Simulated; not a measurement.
# Bi2PrBrO4, PBE: a self-consistent calculation at fixed positions

Program: an electronic-structure code (development build), plane waves with its own PAW datasets. The cell matches entry 1526509 of the Crystallography Open Database, at 1.005 times its volume per atom.

## Input

Lengths are in Å, energies in eV and positions fractional. Keys for the starting density, mixing and convergence are left out.

```yaml
crystal:
  lattice:
    - [3.94444439, 0.0, 0.0]
    - [0.0, 3.94444439, 0.0]
    - [0.0, 0.0, 9.24728029]
  atoms:
    - { symbol: Bi, position: [0.5, 0.5, 0.7234] }
    - { symbol: Bi, position: [0.5, 0.5, 0.2766] }
    - { symbol: Pr, position: [0.0, 0.0, 0.0] }
    - { symbol: Br, position: [0.0, 0.0, 0.5] }
    - { symbol: O, position: [0.5, 0.0, 0.84] }
    - { symbol: O, position: [0.0, 0.5, 0.84] }
    - { symbol: O, position: [0.5, 0.0, 0.16] }
    - { symbol: O, position: [0.0, 0.5, 0.16] }
kpoints:
  mp_grid: { grid: [5, 5, 2], shift: [0.5, 0.5, 0.0] }
magnetization:
  spin_polarized: true
scf:
  occupations: { method: fermi_dirac, width: 0.0702 }
hamiltonian:
  pseudopotentials: { kind: paw }
  xc: pbe
basis:
  ecutwfc: 420
```

## Result

- Free energy: -36786.0020 eV per cell, -4598.2502 eV per atom (its zero depends on the PAW datasets)
- Energy extrapolated to zero smearing: -36785.9331 eV per cell
- Valence electrons: 74
- k-points at the start of the run: 26 (the crystal's symmetry wasn't imposed)
- Spin: collinear
- Total spin moment of the cell: about 1.9 μB

Electrons near each atom are the smooth valence density's integral over a sphere (radii in Å: Bi 1.40, Pr 1.40, Br 1.40, O 0.95). The spheres may overlap, only waves up to 11 Å⁻¹ are summed, and the values aren't ionic charges. The spin moments are the program's own, from other spheres that don't overlap.

| Atom | Electrons | Spin moment, μB |
|---|---|---|
| Bi 1 | 12.71 | 0.00 |
| Bi 2 | 12.71 | 0.00 |
| Pr 3 | 10.42 | 1.81 |
| Br 4 | 6.07 | 0.00 |
| O 5 | 5.68 | -0.01 |
| O 6 | 5.68 | -0.01 |
| O 7 | 5.68 | -0.01 |
| O 8 | 5.68 | -0.01 |

Long-wave Fourier components of the smooth valence density, as its integral over the cell times exp(-iG·r), in electrons:

| h k l | d, Å | Re | Im |
|---|---|---|---|
| 0 0 1 | 9.247 | 13.2 | 0.00 |
| 0 0 2 | 4.624 | -16.2 | 0.00 |
| 0 1 0 | 3.944 | -7.74 | 0.00 |
| 1 0 0 | 3.944 | -7.74 | 0.00 |
| 0 1 1 | 3.628 | 6.47 | 0.00 |
| 0 1 -1 | 3.628 | 6.47 | 0.00 |
| 1 0 1 | 3.628 | 6.47 | 0.00 |
| 1 0 -1 | 3.628 | 6.47 | 0.00 |
| 0 0 3 | 3.082 | -7.68 | 0.00 |
| 0 1 2 | 3.001 | 23.3 | 0.00 |
| 0 1 -2 | 3.001 | 23.3 | 0.00 |
| 1 0 2 | 3.001 | 23.3 | 0.00 |
| 1 0 -2 | 3.001 | 23.3 | 0.00 |
| 1 1 0 | 2.789 | 4.76 | 0.00 |

This state isn't known to be the ground state. An open f shell has many self-consistent states, and a run often ends in a higher one.
